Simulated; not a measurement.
# As2B4O8F2, r2SCAN: a self-consistent calculation at fixed positions

Program: an electronic-structure code (development build), plane waves with its own PAW datasets. The cell is a known structure type with other elements put in, at an estimated volume. It was generated, and needn't be a real material.

## Input

Lengths are in Å, energies in eV and positions fractional. Keys for the starting density, mixing and convergence are left out.

```yaml
crystal:
  lattice:
    - [4.160526, 0.0, 0.0]
    - [-1.545925, 5.849832, 0.0]
    - [-0.599136, -0.507796, 6.659677]
  atoms:
    - { symbol: As, position: [0.3818, 0.5996, 0.29303] }
    - { symbol: As, position: [0.6182, 0.4004, 0.70697] }
    - { symbol: B, position: [0.024, 0.95, 0.288] }
    - { symbol: B, position: [0.976, 0.05, 0.712] }
    - { symbol: O, position: [0.35, 0.967, 0.2961] }
    - { symbol: O, position: [0.65, 0.033, 0.7039] }
    - { symbol: F, position: [0.537, 0.249, 0.0955] }
    - { symbol: F, position: [0.463, 0.751, 0.9045] }
    - { symbol: O, position: [0.826, 0.743, 0.2816] }
    - { symbol: O, position: [0.174, 0.257, 0.7184] }
    - { symbol: B, position: [0.61, 0.172, 0.278] }
    - { symbol: B, position: [0.39, 0.828, 0.722] }
    - { symbol: O, position: [0.581, 0.346, 0.4222] }
    - { symbol: O, position: [0.419, 0.654, 0.5778] }
    - { symbol: O, position: [0.911, 0.13, 0.293] }
    - { symbol: O, position: [0.089, 0.87, 0.707] }
kpoints:
  mp_grid: { grid: [5, 3, 3], shift: [0.5, 0.5, 0.0] }
magnetization:
  spin_polarized: false
scf:
  occupations: { method: methfessel_paxton, width: 0.0606 }
  lower_state_search: "off"
hamiltonian:
  pseudopotentials: { kind: paw }
  xc: r2scan
basis:
  ecutwfc: 500
```

## Result

- Free energy: -16530.7929 eV per cell, -1033.1746 eV per atom (its zero depends on the PAW datasets)
- Energy extrapolated to zero smearing: -16530.7929 eV per cell
- Valence electrons: 104
- k-points at the start of the run: 23
- Spin: not polarised

Electrons near each atom are the smooth valence density's integral over a sphere (radii in Å: As 1.40, B 1.15, O 0.95, F 0.96). The spheres may overlap, only waves up to 11 Å⁻¹ are summed, and the values aren't ionic charges.

| Atom | Electrons |
|---|---|
| As 1 | 14.20 |
| As 2 | 14.20 |
| B 3 | 6.23 |
| B 4 | 6.23 |
| O 5 | 6.12 |
| O 6 | 6.12 |
| F 7 | 6.89 |
| F 8 | 6.89 |
| O 9 | 6.01 |
| O 10 | 6.01 |
| B 11 | 6.23 |
| B 12 | 6.23 |
| O 13 | 5.93 |
| O 14 | 5.93 |
| O 15 | 6.22 |
| O 16 | 6.22 |

Long-wave Fourier components of the smooth valence density, as its integral over the cell times exp(-iG·r), in electrons:

| h k l | d, Å | Re | Im |
|---|---|---|---|
| 0 0 1 | 6.660 | -16.6 | 0.00 |
| 0 1 0 | 5.833 | -2.82 | 0.00 |
| 0 1 -1 | 4.563 | -0.62 | 0.00 |
| 0 1 1 | 4.231 | 9.50 | 0.00 |
| 1 0 0 | 4.000 | -29.3 | 0.00 |
| 1 -1 0 | 3.793 | 5.64 | 0.00 |
| 1 0 -1 | 3.601 | 3.50 | 0.00 |
| 1 -1 -1 | 3.371 | -9.62 | 0.00 |
| 0 0 2 | 3.330 | -38.4 | 0.00 |
| 1 0 1 | 3.279 | -2.52 | 0.00 |
| 1 -1 1 | 3.226 | 0.70 | 0.00 |
| 0 1 -2 | 2.991 | 6.20 | 0.00 |
| 1 1 0 | 2.958 | 29.1 | 0.00 |
| 0 2 0 | 2.917 | -8.53 | 0.00 |

This state isn't known to be the ground state.
